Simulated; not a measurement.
# C5Cl8, BLYP: a self-consistent calculation at fixed positions

Program: an electronic-structure code (development build), plane waves with its own PAW datasets. The cell is a crystal's, with a point defect. It was generated, and needn't be a real material.

## Input

Lengths are in Å, energies in eV and positions fractional. Keys for the starting density, mixing and convergence are left out.

```yaml
crystal:
  lattice:
    - [-4.028628, 4.004601, 3.977106]
    - [3.920836, -4.011528, 3.876241]
    - [4.076428, 4.059327, -3.984033]
  atoms:
    - { symbol: C, position: [0.248305, 0.626859, 0.367772] }
    - { symbol: C, position: [0.394413, 0.267561, 0.623728] }
    - { symbol: C, position: [0.761675, 0.867974, 0.115223] }
    - { symbol: C, position: [0.118057, 0.751392, 0.894757] }
    - { symbol: C, position: [0.631435, 0.382085, 0.256327] }
    - { symbol: Cl, position: [0.166299, 0.181355, 0.169729] }
    - { symbol: Cl, position: [0.861466, 0.510232, 0.014735] }
    - { symbol: Cl, position: [0.50679, 0.0417, 0.358389] }
    - { symbol: Cl, position: [0.99957, 0.82382, 0.500272] }
    - { symbol: Cl, position: [0.335988, 0.501931, 0.015089] }
    - { symbol: Cl, position: [0.665986, 0.6496, 0.667072] }
    - { symbol: Cl, position: [0.005264, 0.322479, 0.51355] }
    - { symbol: Cl, position: [0.497899, 0.991978, 0.840759] }
kpoints:
  mp_grid: { grid: [3, 3, 3], shift: [0.0, 0.0, 0.0] }
magnetization:
  spin_polarized: false
scf:
  occupations: { method: tetrahedron }
  lower_state_search: "off"
hamiltonian:
  pseudopotentials: { kind: paw }
  xc: blyp
basis:
  ecutwfc: 420
```

## Result

- Free energy: -9905.5692 eV per cell, -761.9669 eV per atom (its zero depends on the PAW datasets)
- Valence electrons: 76
- k-points at the start of the run: 14
- Spin: not polarised

Electrons near each atom are the smooth valence density's integral over a sphere (radii in Å: C 1.06, Cl 1.28). The spheres may overlap, only waves up to 11 Å⁻¹ are summed, and the values aren't ionic charges.

| Atom | Electrons |
|---|---|
| C 1 | 2.81 |
| C 2 | 2.83 |
| C 3 | 2.81 |
| C 4 | 2.81 |
| C 5 | 2.83 |
| Cl 6 | 6.00 |
| Cl 7 | 5.99 |
| Cl 8 | 5.99 |
| Cl 9 | 6.00 |
| Cl 10 | 5.99 |
| Cl 11 | 5.98 |
| Cl 12 | 5.98 |
| Cl 13 | 5.99 |

Long-wave Fourier components of the smooth valence density, as its integral over the cell times exp(-iG·r), in electrons:

| h k l | d, Å | Re | Im |
|---|---|---|---|
| 0 0 1 | 5.711 | -0.28 | -3.73 |
| 1 0 -1 | 5.679 | 0.06 | 2.05 |
| 1 -1 0 | 5.644 | 0.06 | -4.28 |
| 0 1 -1 | 5.629 | 2.62 | 3.08 |
| 1 0 0 | 5.621 | -1.30 | -2.35 |
| 0 1 0 | 5.527 | -3.81 | 1.13 |
| 1 -1 1 | 4.032 | 1.67 | 0.90 |
| 1 -1 -1 | 3.997 | -2.04 | 1.66 |
| 1 1 -1 | 3.926 | -2.77 | 2.36 |
| 1 0 -2 | 3.303 | 8.24 | 2.98 |
| 0 1 -2 | 3.302 | -3.44 | -3.76 |
| 2 -1 -1 | 3.275 | 4.03 | -2.84 |
| 2 -1 0 | 3.273 | 8.77 | -0.94 |
| 1 0 1 | 3.268 | -4.56 | -2.90 |

This state isn't known to be the ground state.
